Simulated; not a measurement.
# Au4O4K12, a composed functional: a self-consistent calculation at fixed positions

Program: an electronic-structure code (development build), plane waves with its own PAW datasets. The cell is disordered. It was generated, and needn't be a real material.

## Input

Lengths are in Å, energies in eV and positions fractional. Keys for the starting density, mixing and convergence are left out.

```yaml
crystal:
  lattice:
    - [9.215213, -0.029546, -0.189599]
    - [0.765261, 7.364985, -0.74593]
    - [-0.046605, 0.224504, 9.52507]
  atoms:
    - { symbol: Au, position: [0.243057, 0.346056, 0.518644] }
    - { symbol: Au, position: [0.650029, 0.68326, 0.44059] }
    - { symbol: Au, position: [0.322869, 0.292024, 0.182567] }
    - { symbol: Au, position: [0.61235, 0.416844, 0.231033] }
    - { symbol: O, position: [0.407071, 0.637047, 0.487434] }
    - { symbol: O, position: [0.234568, 0.651061, 0.609055] }
    - { symbol: O, position: [0.298996, 0.851789, 0.422944] }
    - { symbol: O, position: [0.141992, 0.700978, 0.803776] }
    - { symbol: K, position: [0.814689, 0.746244, 0.961701] }
    - { symbol: K, position: [0.339281, 0.945431, 0.762298] }
    - { symbol: K, position: [0.386427, 0.663253, 0.053808] }
    - { symbol: K, position: [0.593449, 0.996194, 0.230755] }
    - { symbol: K, position: [0.03813, 0.025239, 0.520676] }
    - { symbol: K, position: [0.143668, 0.358099, 0.896173] }
    - { symbol: K, position: [0.784549, 0.231316, 0.946959] }
    - { symbol: K, position: [0.088355, 0.004035, 0.131519] }
    - { symbol: K, position: [0.659565, 0.067856, 0.603716] }
    - { symbol: K, position: [0.936926, 0.56801, 0.617651] }
    - { symbol: K, position: [0.955664, 0.463291, 0.243151] }
    - { symbol: K, position: [0.565309, 0.527304, 0.725797] }
kpoints:
  mp_grid: { grid: [2, 3, 2], shift: [0.0, 0.0, 0.5] }
magnetization:
  spin_polarized: false
scf:
  occupations: { method: fermi_dirac }
  lower_state_search: "off"
hamiltonian:
  pseudopotentials: { kind: paw }
  xc: { exchange: { pbe: 0.1, rpbe: 0.9 }, correlation: vwn5 }
basis:
  ecutwfc: 420
```

## Result

- Free energy: -74071.9834 eV per cell, -3703.5992 eV per atom (its zero depends on the PAW datasets)
- Energy extrapolated to zero smearing: -74071.8492 eV per cell
- Valence electrons: 208
- k-points at the start of the run: 6
- Spin: not polarised

Electrons near each atom are the smooth valence density's integral over a sphere (radii in Å: Au 1.40, O 0.95, K 1.40). The spheres may overlap, only waves up to 11 Å⁻¹ are summed, and the values aren't ionic charges.

| Atom | Electrons |
|---|---|
| Au 1 | 17.71 |
| Au 2 | 17.83 |
| Au 3 | 17.80 |
| Au 4 | 17.84 |
| O 5 | 5.33 |
| O 6 | 5.34 |
| O 7 | 5.32 |
| O 8 | 5.42 |
| K 9 | 7.87 |
| K 10 | 7.84 |
| K 11 | 7.85 |
| K 12 | 7.87 |
| K 13 | 7.85 |
| K 14 | 7.88 |
| K 15 | 7.89 |
| K 16 | 7.86 |
| K 17 | 7.86 |
| K 18 | 7.88 |
| K 19 | 7.86 |
| K 20 | 7.86 |

Long-wave Fourier components of the smooth valence density, as the integral over the cell of the density times exp(-iG·r), in electrons:

| h k l | d, Å | Re | Im |
|---|---|---|---|
| 0 0 1 | 9.498 | -23.4 | -20.4 |
| 1 0 0 | 9.168 | -22.8 | -16.7 |
| 0 1 0 | 7.383 | -35.1 | -3.02 |
| 1 0 -1 | 6.656 | 0.92 | -15.4 |
| 1 0 1 | 6.538 | 17.4 | 27.3 |
| 0 1 -1 | 6.054 | 28.8 | -23.9 |
| 1 1 0 | 6.053 | -6.25 | -5.84 |
| 0 1 1 | 5.627 | -13.0 | -7.61 |
| 1 -1 0 | 5.488 | 26.7 | 4.48 |
| 1 1 -1 | 5.284 | 15.8 | 5.70 |
| 1 1 1 | 4.943 | 4.84 | 9.68 |
| 1 -1 1 | 4.848 | -22.8 | -36.6 |
| 0 0 2 | 4.749 | 6.63 | -20.2 |
| 1 -1 -1 | 4.661 | 0.40 | 13.2 |

This state isn't known to be the ground state.
